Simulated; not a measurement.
# Al2Yb2Ba3, a composed functional: a self-consistent calculation at fixed positions

Program: an electronic-structure code (development build), plane waves with its own PAW datasets. The cell is a known structure type with other elements put in, then strained and with its atoms displaced. It was generated, and needn't be a real material.

## Input

Lengths are in Å, energies in eV and positions fractional. Keys for the starting density, mixing and convergence are left out.

```yaml
crystal:
  lattice:
    - [0.032088, 0.007623, 5.072613]
    - [4.496227, -0.060713, 0.028186]
    - [2.095723, 10.543141, -2.507177]
  atoms:
    - { symbol: Al, position: [0.420005, 0.053299, 0.860185] }
    - { symbol: Al, position: [0.577677, 0.941195, 0.127376] }
    - { symbol: Yb, position: [0.357597, 0.641433, 0.715122] }
    - { symbol: Yb, position: [0.627358, 0.340883, 0.277143] }
    - { symbol: Ba, position: [0.025034, 0.486632, 0.009906] }
    - { symbol: Ba, position: [0.186732, 0.802606, 0.368938] }
    - { symbol: Ba, position: [0.821555, 0.185443, 0.636259] }
kpoints:
  mp_grid: { grid: [4, 4, 2], shift: [0.5, 0.5, 0.5] }
magnetization:
  spin_polarized: false
scf:
  occupations: { method: fermi_dirac }
  lower_state_search: standard
hamiltonian:
  pseudopotentials: { kind: paw }
  xc: { exchange: r2scan, correlation: pbe }
basis:
  ecutwfc: 500
```

## Result

- Free energy: -46577.4110 eV per cell, -6653.9159 eV per atom (its zero depends on the PAW datasets)
- Energy extrapolated to zero smearing: -46577.2505 eV per cell
- Valence electrons: 84
- k-points at the start of the run: 16
- Spin: not polarised

Electrons near each atom are the smooth valence density's integral over a sphere (radii in Å: Al 1.40, Yb 1.40, Ba 1.40). The spheres may overlap, only waves up to 11 Å⁻¹ are summed, and the values aren't ionic charges.

| Atom | Electrons |
|---|---|
| Al 1 | 2.09 |
| Al 2 | 2.08 |
| Yb 3 | 22.17 |
| Yb 4 | 22.16 |
| Ba 5 | 7.37 |
| Ba 6 | 7.42 |
| Ba 7 | 7.43 |

Long-wave Fourier components of the smooth valence density, as its integral over the cell times exp(-iG·r), in electrons:

| h k l | d, Å | Re | Im |
|---|---|---|---|
| 0 0 1 | 10.575 | -8.32 | -0.44 |
| 0 0 2 | 5.287 | -33.6 | -2.70 |
| 1 0 0 | 4.936 | -18.4 | -2.42 |
| 1 0 -1 | 4.929 | -16.5 | -1.12 |
| 0 1 0 | 4.420 | -21.6 | -1.56 |
| 0 1 1 | 4.373 | -24.4 | -2.00 |
| 1 0 1 | 4.123 | 27.4 | 1.59 |
| 1 0 -2 | 4.111 | 28.5 | -0.21 |
| 0 1 -1 | 3.836 | 20.4 | -0.19 |
| 0 1 2 | 3.745 | 17.3 | 3.42 |
| 0 0 3 | 3.525 | 29.3 | 0.09 |
| 1 1 0 | 3.385 | 37.0 | 3.93 |
| 1 -1 -1 | 3.343 | 37.2 | -0.73 |
| 1 0 2 | 3.254 | 22.6 | -0.28 |

This state isn't known to be the ground state.
